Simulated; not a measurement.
# AsGe, PBE: a self-consistent calculation at fixed positions

Program: an electronic-structure code (development build), plane waves with its own PAW datasets. The cell matches entry 1528444 of the Crystallography Open Database, at 0.994 times its volume per atom.

## Input

Lengths are in Å, energies in eV and positions fractional. Keys for the starting density, mixing and convergence are left out.

```yaml
crystal:
  lattice:
    - [0.0, 3.707153, 0.0]
    - [3.707153, 0.0, 0.0]
    - [1.853577, 1.853577, -2.909841]
  atoms:
    - { symbol: As, position: [0.414, 0.414, 0.172] }
    - { symbol: Ge, position: [0.0, 0.0, 0.0] }
kpoints:
  mp_grid: { grid: [6, 6, 6], shift: [0.0, 0.0, 0.0] }
magnetization:
  spin_polarized: false
scf:
  occupations: { method: fermi_dirac }
  lower_state_search: "off"
hamiltonian:
  pseudopotentials: { kind: paw }
  xc: pbe
basis:
  ecutwfc: 420
```

## Result

- Free energy: -9150.9301 eV per cell, -4575.4651 eV per atom (its zero depends on the PAW datasets)
- Energy extrapolated to zero smearing: -9150.9153 eV per cell
- Valence electrons: 29
- k-points at the start of the run: 30
- Spin: not polarised

Electrons near each atom are the smooth valence density's integral over a sphere (radii in Å: As 1.40, Ge 1.40). The spheres may overlap, only waves up to 11 Å⁻¹ are summed, and the values aren't ionic charges.

| Atom | Electrons |
|---|---|
| As 1 | 14.12 |
| Ge 2 | 12.96 |

Long-wave Fourier components of the smooth valence density, as its integral over the cell times exp(-iG·r), in electrons:

| h k l | d, Å | Re | Im |
|---|---|---|---|
| 0 1 0 | 3.127 | 1.01 | -5.30 |
| 0 1 1 | 3.127 | 1.01 | 5.30 |
| 1 0 0 | 3.127 | 1.01 | -5.30 |
| 1 0 1 | 3.127 | 1.01 | 5.30 |
| 0 0 1 | 2.910 | 14.1 | -8.71 |
| 1 1 1 | 2.621 | 18.0 | 0.00 |
| 1 -1 0 | 2.621 | 18.0 | 0.00 |
| 1 1 0 | 1.948 | 10.4 | 6.11 |
| 1 1 2 | 1.948 | 10.4 | -6.11 |
| 1 -1 1 | 1.948 | 10.4 | -6.11 |
| 1 -1 -1 | 1.948 | 10.4 | 6.11 |
| 0 2 1 | 1.854 | 13.4 | 0.00 |
| 2 0 1 | 1.854 | 13.4 | 0.00 |
| 0 1 2 | 1.719 | 6.65 | 5.97 |

This state isn't known to be the ground state.
